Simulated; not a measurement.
# Cr2O4H2, PBE: a self-consistent calculation at fixed positions

Program: an electronic-structure code (development build), plane waves with its own PAW datasets. The cell matches entry 9012135 of the Crystallography Open Database, at 0.965 times its volume per atom.

## Input

Lengths are in Å, energies in eV and positions fractional. Keys for the starting density, mixing and convergence are left out.

```yaml
crystal:
  lattice:
    - [1.47169921, 0.84968275, 4.40340901]
    - [-1.47169921, 0.84968275, 4.40340901]
    - [0.0, -3.39875075, 8.80681802]
  atoms:
    - { symbol: Cr, position: [0.0, 0.0, 0.0], spin: 3, spin_axis: [0.0, -0.36004, 0.93294] }
    - { symbol: Cr, position: [0.0, 0.0, 0.5], spin: -3, spin_axis: [0.0, -0.36004, 0.93294] }
    - { symbol: O, position: [0.6075, 0.6075, 0.30375] }
    - { symbol: O, position: [0.6075, 0.6075, 0.80375] }
    - { symbol: O, position: [0.4246, 0.4246, 0.2123] }
    - { symbol: O, position: [0.4246, 0.4246, 0.7123] }
    - { symbol: H, position: [0.4903, 0.4903, 0.24515] }
    - { symbol: H, position: [0.4903, 0.4903, 0.74515] }
kpoints:
  mp_grid: { grid: [7, 7, 4], shift: [0.0, 0.0, 0.5] }
magnetization:
  noncollinear: true
  spin_orbit: false
scf:
  occupations: { method: gaussian, width: 0.019 }
hamiltonian:
  pseudopotentials: { kind: paw }
  xc: pbe
basis:
  ecutwfc: 420
```

## Result

- Free energy: -9058.2228 eV per cell, -1132.2778 eV per atom (its zero depends on the PAW datasets)
- Energy extrapolated to zero smearing: -9058.2228 eV per cell
- Valence electrons: 54
- k-points at the start of the run: 56
- Spin: spinor wavefunctions
- Total spin moment of the cell: about (0.0, 0.0, 0.0) μB

Electrons near each atom are the smooth valence density's integral over a sphere (radii in Å: Cr 1.40, O 0.95, H 0.66). The spheres may overlap, only waves up to 11 Å⁻¹ are summed, and the values aren't ionic charges. The spin moments are the program's own, under a smooth weight round each atom that overlaps its neighbours', so an atom can show some of a neighbour's spin and they needn't add up to the total.

| Atom | Electrons | Spin moment (x, y, z), μB |
|---|---|---|
| Cr 1 | 14.43 | 0.00, -0.87, 2.24 |
| Cr 2 | 14.43 | 0.00, 0.87, -2.24 |
| O 3 | 5.86 | 0.00, 0.07, -0.18 |
| O 4 | 5.86 | 0.00, -0.07, 0.18 |
| O 5 | 6.01 | 0.00, -0.03, 0.08 |
| O 6 | 6.01 | 0.00, 0.03, -0.08 |
| H 7 | 1.39 | 0.00, 0.00, 0.00 |
| H 8 | 1.39 | 0.00, 0.00, 0.00 |

Long-wave Fourier components of the smooth valence density, as the integral over the cell of the density times exp(-iG·r), in electrons:

| h k l | d, Å | Re | Im |
|---|---|---|---|
| 1 1 2 | 4.403 | 24.1 | -1.28 |
| 0 0 2 | 2.503 | 2.39 | 1.31 |
| 0 1 0 | 2.503 | 2.38 | 1.31 |
| 1 0 0 | 2.503 | 2.38 | 1.31 |
| 0 1 2 | 2.378 | 22.6 | -1.13 |
| 1 0 2 | 2.378 | 22.6 | -1.13 |
| 1 1 0 | 2.378 | 22.6 | -1.13 |
| 2 2 4 | 2.202 | 4.43 | 7.84 |
| 1 1 4 | 2.018 | 6.57 | 3.51 |
| 1 2 2 | 2.018 | 6.56 | 3.51 |
| 2 1 2 | 2.018 | 6.56 | 3.51 |
| 2 1 4 | 1.834 | 20.5 | -5.29 |
| 1 2 4 | 1.834 | 20.5 | -5.29 |
| 2 2 2 | 1.834 | 20.5 | -5.28 |

This state isn't known to be the ground state.
